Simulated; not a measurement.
# Li6Ag4Ge6, r2SCAN: a self-consistent calculation at fixed positions

Program: an electronic-structure code (development build), plane waves with its own PAW datasets. The cell is a known structure type with other elements put in, at an estimated volume, with no exact symmetry. It was generated, and needn't be a real material.

## Input

Lengths are in Å, energies in eV and positions fractional. Keys for the starting density, mixing and convergence are left out.

```yaml
crystal:
  lattice:
    - [6.12865828, 0.17200932, 0.00437573]
    - [0.17200932, 6.15984495, 0.05248074]
    - [0.0044067, 0.05285546, 6.09061374]
  atoms:
    - { symbol: Li, position: [0.752024, 0.246156, 0.265916] }
    - { symbol: Li, position: [0.25368, 0.752073, 0.70714] }
    - { symbol: Ag, position: [0.016174, 0.998455, 0.012272] }
    - { symbol: Ag, position: [0.492239, 0.989183, 0.523605] }
    - { symbol: Ag, position: [0.481266, 0.507058, 0.00973] }
    - { symbol: Ag, position: [0.97004, 0.494592, 0.486574] }
    - { symbol: Ge, position: [0.248068, 0.248079, 0.26417] }
    - { symbol: Ge, position: [0.234723, 0.222252, 0.757194] }
    - { symbol: Ge, position: [0.748143, 0.764345, 0.753126] }
    - { symbol: Ge, position: [0.742856, 0.754358, 0.239539] }
    - { symbol: Li, position: [0.99414, 0.999752, 0.53119] }
    - { symbol: Li, position: [0.466478, 0.004426, 0.010308] }
    - { symbol: Li, position: [0.506709, 0.456538, 0.489967] }
    - { symbol: Li, position: [0.98561, 0.505196, 0.010554] }
    - { symbol: Ge, position: [0.260956, 0.749961, 0.295185] }
    - { symbol: Ge, position: [0.794898, 0.224802, 0.743956] }
kpoints:
  mp_grid: { grid: [3, 3, 3], shift: [0.0, 0.0, 0.5] }
magnetization:
  spin_polarized: false
scf:
  occupations: { method: fermi_dirac, width: 0.0103 }
  lower_state_search: "off"
hamiltonian:
  pseudopotentials: { kind: paw }
  xc: r2scan
basis:
  ecutwfc: 500
```

## Result

- Free energy: -57463.7780 eV per cell, -3591.4861 eV per atom (its zero depends on the PAW datasets)
- Energy extrapolated to zero smearing: -57463.7769 eV per cell
- Valence electrons: 178
- k-points at the start of the run: 14
- Spin: not polarised

Electrons near each atom are the smooth valence density's integral over a sphere (radii in Å: Li 1.40, Ag 1.40, Ge 1.40). The spheres may overlap, only waves up to 11 Å⁻¹ are summed, and the values aren't ionic charges.

| Atom | Electrons |
|---|---|
| Li 1 | 2.89 |
| Li 2 | 3.00 |
| Ag 3 | 18.40 |
| Ag 4 | 18.46 |
| Ag 5 | 18.20 |
| Ag 6 | 18.40 |
| Ge 7 | 13.08 |
| Ge 8 | 13.13 |
| Ge 9 | 13.03 |
| Ge 10 | 13.02 |
| Li 11 | 3.23 |
| Li 12 | 3.04 |
| Li 13 | 2.95 |
| Li 14 | 2.91 |
| Ge 15 | 13.08 |
| Ge 16 | 13.11 |

Long-wave Fourier components of the smooth valence density, as its integral over the cell times exp(-iG·r), in electrons:

| h k l | d, Å | Re | Im |
|---|---|---|---|
| 0 1 0 | 6.152 | 5.96 | 1.11 |
| 1 0 0 | 6.122 | 3.04 | -1.91 |
| 0 0 1 | 6.090 | -4.18 | -0.77 |
| 1 1 0 | 4.466 | -17.9 | -10.5 |
| 0 1 1 | 4.366 | 17.8 | 7.56 |
| 1 0 1 | 4.319 | -17.3 | 0.67 |
| 1 0 -1 | 4.316 | 17.8 | -3.28 |
| 0 1 -1 | 4.291 | -17.5 | -8.99 |
| 1 -1 0 | 4.223 | 19.2 | 4.10 |
| 1 1 1 | 3.624 | 45.6 | 1.96 |
| 1 1 -1 | 3.579 | 40.8 | 5.24 |
| 1 -1 -1 | 3.489 | 55.1 | 3.66 |
| 1 -1 1 | 3.452 | 47.8 | 0.35 |
| 0 2 0 | 3.076 | -3.07 | -1.89 |

This state isn't known to be the ground state.
